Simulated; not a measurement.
# Fe3Sc9C12, r2SCAN: a self-consistent calculation at fixed positions

Program: an electronic-structure code (development build), plane waves with its own PAW datasets. The cell is a slab in vacuum. It was generated, and needn't be a real material.

## Input

Lengths are in Å, energies in eV and positions fractional. Keys for the starting density, mixing and convergence are left out.

```yaml
crystal:
  lattice:
    - [4.459819, 0.0, 0.0]
    - [-0.048598, -3.38439, 0.0]
    - [0.0, 0.0, 33.43983958]
  atoms:
    - { symbol: Fe, position: [0.453143, 0.018785, 0.3869185], spin: 4.0 }
    - { symbol: Fe, position: [0.019879, 0.556179, 0.57077176], spin: 4.0 }
    - { symbol: Fe, position: [0.522922, 0.009567, 0.74581218], spin: 4.0 }
    - { symbol: Sc, position: [0.965365, 0.565889, 0.38781588] }
    - { symbol: Sc, position: [0.518656, 0.019998, 0.56566737] }
    - { symbol: Sc, position: [0.068463, 0.469005, 0.74040042] }
    - { symbol: Sc, position: [0.491543, 0.51927, 0.32496142] }
    - { symbol: Sc, position: [0.993311, 0.03508, 0.50222837] }
    - { symbol: Sc, position: [0.515159, 0.549762, 0.67677756] }
    - { symbol: Sc, position: [0.947855, 0.007418, 0.28440894] }
    - { symbol: Sc, position: [0.406666, 0.530424, 0.45674439] }
    - { symbol: Sc, position: [0.000401, 0.982553, 0.64191767] }
    - { symbol: C, position: [0.290589, 0.586463, 0.25418782] }
    - { symbol: C, position: [0.804505, 0.030372, 0.4313322] }
    - { symbol: C, position: [0.332252, 0.495251, 0.60801096] }
    - { symbol: C, position: [0.629791, 0.582792, 0.25873787] }
    - { symbol: C, position: [0.118536, 0.076464, 0.43491076] }
    - { symbol: C, position: [0.661207, 0.521758, 0.60451838] }
    - { symbol: C, position: [0.091249, 0.040031, 0.34454015] }
    - { symbol: C, position: [0.664961, 0.55197, 0.52302008] }
    - { symbol: C, position: [0.210305, 0.016833, 0.69930366] }
    - { symbol: C, position: [0.817657, 0.067157, 0.3471765] }
    - { symbol: C, position: [0.296959, 0.511374, 0.52214739] }
    - { symbol: C, position: [0.840617, 0.016013, 0.6975464] }
kpoints:
  mp_grid: { grid: [4, 5, 1], shift: [0.5, 0.0, 0.0] }
magnetization:
  spin_polarized: true
scf:
  occupations: { method: cold, width: 0.1167 }
hamiltonian:
  pseudopotentials: { kind: paw }
  xc: r2scan
efield:
  axis: 3
  dipole_correction: true
basis:
  ecutwfc: 500
```

## Result

- Free energy: -35743.5899 eV per cell, -1489.3162 eV per atom (its zero depends on the PAW datasets)
- Energy extrapolated to zero smearing: -35743.5938 eV per cell
- Valence electrons: 195
- k-points at the start of the run: 10
- Spin: collinear
- Total spin moment of the cell: about 6.9 μB

Electrons near each atom are the smooth valence density's integral over a sphere (radii in Å: Fe 1.40, Sc 1.40, C 1.06). The spheres may overlap, only waves up to 11 Å⁻¹ are summed, and the values aren't ionic charges. The spin moments are the program's own, from other spheres that don't overlap.

| Atom | Electrons | Spin moment, μB |
|---|---|---|
| Fe 1 | 16.07 | 1.80 |
| Fe 2 | 16.43 | 1.88 |
| Fe 3 | 15.57 | 2.74 |
| Sc 4 | 10.14 | -0.02 |
| Sc 5 | 10.11 | -0.01 |
| Sc 6 | 9.80 | -0.04 |
| Sc 7 | 9.88 | -0.02 |
| Sc 8 | 9.95 | 0.00 |
| Sc 9 | 9.95 | 0.03 |
| Sc 10 | 9.93 | -0.01 |
| Sc 11 | 9.88 | -0.03 |
| Sc 12 | 10.06 | 0.00 |
| C 13 | 3.64 | -0.01 |
| C 14 | 4.10 | 0.01 |
| C 15 | 4.15 | -0.03 |
| C 16 | 3.78 | 0.01 |
| C 17 | 4.27 | -0.01 |
| C 18 | 4.15 | 0.00 |
| C 19 | 4.64 | 0.00 |
| C 20 | 3.89 | 0.04 |
| C 21 | 4.08 | 0.06 |
| C 22 | 4.71 | 0.00 |
| C 23 | 3.98 | 0.02 |
| C 24 | 4.04 | 0.03 |

Long-wave Fourier components of the smooth valence density, as its integral over the cell times exp(-iG·r), in electrons:

| h k l | d, Å | Re | Im |
|---|---|---|---|
| 0 0 1 | 33.440 | -115 | 11.6 |
| 0 0 2 | 16.720 | -12.3 | 2.52 |
| 0 0 3 | 11.147 | 36.9 | -13.1 |
| 0 0 4 | 8.360 | 5.73 | -7.12 |
| 0 0 5 | 6.688 | -4.69 | 28.4 |
| 0 0 6 | 5.573 | -27.8 | -19.1 |
| 0 0 7 | 4.777 | 19.2 | 1.03 |
| 1 0 0 | 4.459 | -3.69 | -5.14 |
| 1 0 1 | 4.420 | -1.26 | 3.53 |
| 1 0 -1 | 4.420 | -4.88 | 5.86 |
| 1 0 2 | 4.309 | 11.5 | -14.4 |
| 1 0 -2 | 4.309 | 9.10 | 5.78 |
| 0 0 8 | 4.180 | 12.6 | -1.21 |
| 1 0 3 | 4.140 | -11.0 | 22.6 |

This state isn't known to be the ground state.
